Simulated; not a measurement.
# Tl3Y3Mg3, a composed functional: a self-consistent calculation at fixed positions

Program: an electronic-structure code (development build), plane waves with its own PAW datasets. The cell is a crystal's, with a point defect. It was generated, and needn't be a real material.

## Input

Lengths are in Å, energies in eV and positions fractional. Keys for the starting density, mixing and convergence are left out.

```yaml
crystal:
  lattice:
    - [3.782997, 6.686839, -0.093466]
    - [-3.828268, 6.712977, -0.063292]
    - [-0.018488, -0.055454, 4.698646]
  atoms:
    - { symbol: Tl, position: [0.340667, 0.331561, 0.496426] }
    - { symbol: Tl, position: [0.678468, 0.665981, 0.506097] }
    - { symbol: "Y", position: [0.56486, 0.424449, 0.997404] }
    - { symbol: "Y", position: [0.444883, 0.992749, 0.998455] }
    - { symbol: Tl, position: [0.013325, 0.553995, 0.007936] }
    - { symbol: "Y", position: [0.009508, 0.988846, 0.026883] }
    - { symbol: Mg, position: [0.240095, 0.752486, 0.502487] }
    - { symbol: Mg, position: [0.75127, 0.007519, 0.505077] }
    - { symbol: Mg, position: [0.999027, 0.242359, 0.508031] }
kpoints:
  mp_grid: { grid: [3, 3, 4], shift: [0.0, 0.5, 0.5] }
magnetization:
  spin_polarized: false
scf:
  occupations: { method: fermi_dirac }
  lower_state_search: "off"
hamiltonian:
  pseudopotentials: { kind: paw }
  xc: { exchange: { rpw86: 0.38, b88: 0.62 }, correlation: pbe }
basis:
  ecutwfc: 420
```

## Result

- Free energy: -51908.2873 eV per cell, -5767.5875 eV per atom (its zero depends on the PAW datasets)
- Energy extrapolated to zero smearing: -51908.1679 eV per cell
- Valence electrons: 102
- k-points at the start of the run: 18
- Spin: not polarised

Electrons near each atom are the smooth valence density's integral over a sphere (radii in Å: Tl 1.40, Y 1.40, Mg 1.40). The spheres may overlap, only waves up to 11 Å⁻¹ are summed, and the values aren't ionic charges.

| Atom | Electrons |
|---|---|
| Tl 1 | 11.44 |
| Tl 2 | 11.40 |
| Y 3 | 8.79 |
| Y 4 | 8.79 |
| Tl 5 | 11.26 |
| Y 6 | 8.99 |
| Mg 7 | 8.99 |
| Mg 8 | 9.00 |
| Mg 9 | 8.94 |

Long-wave Fourier components of the smooth valence density, as the integral over the cell of the density times exp(-iG·r), in electrons:

| h k l | d, Å | Re | Im |
|---|---|---|---|
| 1 1 0 | 6.698 | -1.87 | 2.89 |
| 0 1 0 | 6.637 | -1.93 | 0.12 |
| 1 0 0 | 6.598 | 2.16 | -0.23 |
| 0 0 1 | 4.698 | -11.9 | -0.63 |
| 1 1 -1 | 3.889 | -1.42 | 1.35 |
| 1 2 0 | 3.863 | 11.5 | 2.45 |
| 1 0 -1 | 3.861 | 3.58 | 0.05 |
| 0 1 -1 | 3.843 | -0.76 | 1.61 |
| 2 1 0 | 3.840 | 8.40 | -6.60 |
| 0 1 1 | 3.826 | -0.59 | 0.51 |
| 1 -1 0 | 3.805 | 5.47 | 3.84 |
| 1 1 1 | 3.804 | 0.08 | 0.11 |
| 1 0 1 | 3.794 | 2.09 | -2.62 |
| 2 2 0 | 3.349 | 6.31 | 0.66 |

This state isn't known to be the ground state.
